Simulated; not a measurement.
# PdTe2Na2Ge2Al2, PBE: a self-consistent calculation at fixed positions

Program: an electronic-structure code (development build), plane waves with its own PAW datasets. The cell is a stack of two films. It was generated, and needn't be a real material.

## Input

Lengths are in Å, energies in eV and positions fractional. Keys for the starting density, mixing and convergence are left out.

```yaml
crystal:
  lattice:
    - [7.014397, -0.12335, 0.089903]
    - [0.556996, 4.043782, 0.045768]
    - [0.102728, 0.075146, 7.919544]
  atoms:
    - { symbol: Pd, position: [0.863951, 0.917868, 0.166329] }
    - { symbol: Te, position: [0.123566, 0.275849, 0.138038] }
    - { symbol: Te, position: [0.56715, 0.555474, 0.207737] }
    - { symbol: Na, position: [0.853044, 0.235147, 0.864339] }
    - { symbol: Na, position: [0.641063, 0.77174, 0.540402] }
    - { symbol: Ge, position: [0.452174, 0.22681, 0.824034] }
    - { symbol: Ge, position: [0.010016, 0.728473, 0.561528] }
    - { symbol: Al, position: [0.258203, 0.77407, 0.832121] }
    - { symbol: Al, position: [0.229593, 0.227253, 0.543997] }
kpoints:
  mp_grid: { grid: [3, 5, 3], shift: [0.0, 0.0, 0.0] }
magnetization:
  spin_polarized: false
scf:
  occupations: { method: fermi_dirac }
  lower_state_search: "off"
hamiltonian:
  pseudopotentials: { kind: paw }
  xc: pbe
basis:
  ecutwfc: 420
```

## Result

- Free energy: -33569.8567 eV per cell, -3729.9841 eV per atom (its zero depends on the PAW datasets)
- Energy extrapolated to zero smearing: -33569.7707 eV per cell
- Valence electrons: 102
- k-points at the start of the run: 23
- Spin: not polarised

Electrons near each atom are the smooth valence density's integral over a sphere (radii in Å: Pd 1.40, Te 1.40, Na 1.40, Ge 1.40, Al 1.40). The spheres may overlap, only waves up to 11 Å⁻¹ are summed, and the values aren't ionic charges.

| Atom | Electrons |
|---|---|
| Pd 1 | 17.25 |
| Te 2 | 14.07 |
| Te 3 | 14.00 |
| Na 4 | 8.36 |
| Na 5 | 8.38 |
| Ge 6 | 12.92 |
| Ge 7 | 12.85 |
| Al 8 | 2.00 |
| Al 9 | 1.93 |

Long-wave Fourier components of the smooth valence density, as its integral over the cell times exp(-iG·r), in electrons:

| h k l | d, Å | Re | Im |
|---|---|---|---|
| 0 0 1 | 7.917 | 11.7 | -12.0 |
| 1 0 0 | 6.964 | 8.46 | 12.4 |
| 1 0 1 | 5.290 | 6.77 | -8.35 |
| 1 0 -1 | 5.170 | -8.31 | 7.28 |
| 0 1 0 | 4.052 | 1.57 | -0.54 |
| 0 0 2 | 3.958 | -11.6 | -24.0 |
| 1 1 0 | 3.699 | -3.69 | 11.5 |
| 0 1 1 | 3.636 | 13.1 | -24.5 |
| 0 1 -1 | 3.579 | -6.08 | -30.3 |
| 2 0 0 | 3.482 | 19.6 | -1.27 |
| 1 0 2 | 3.476 | 14.7 | -21.1 |
| 1 0 -2 | 3.408 | 9.25 | 16.8 |
| 1 1 1 | 3.390 | -2.06 | -7.68 |
| 1 -1 0 | 3.335 | 27.1 | 1.36 |

This state isn't known to be the ground state.
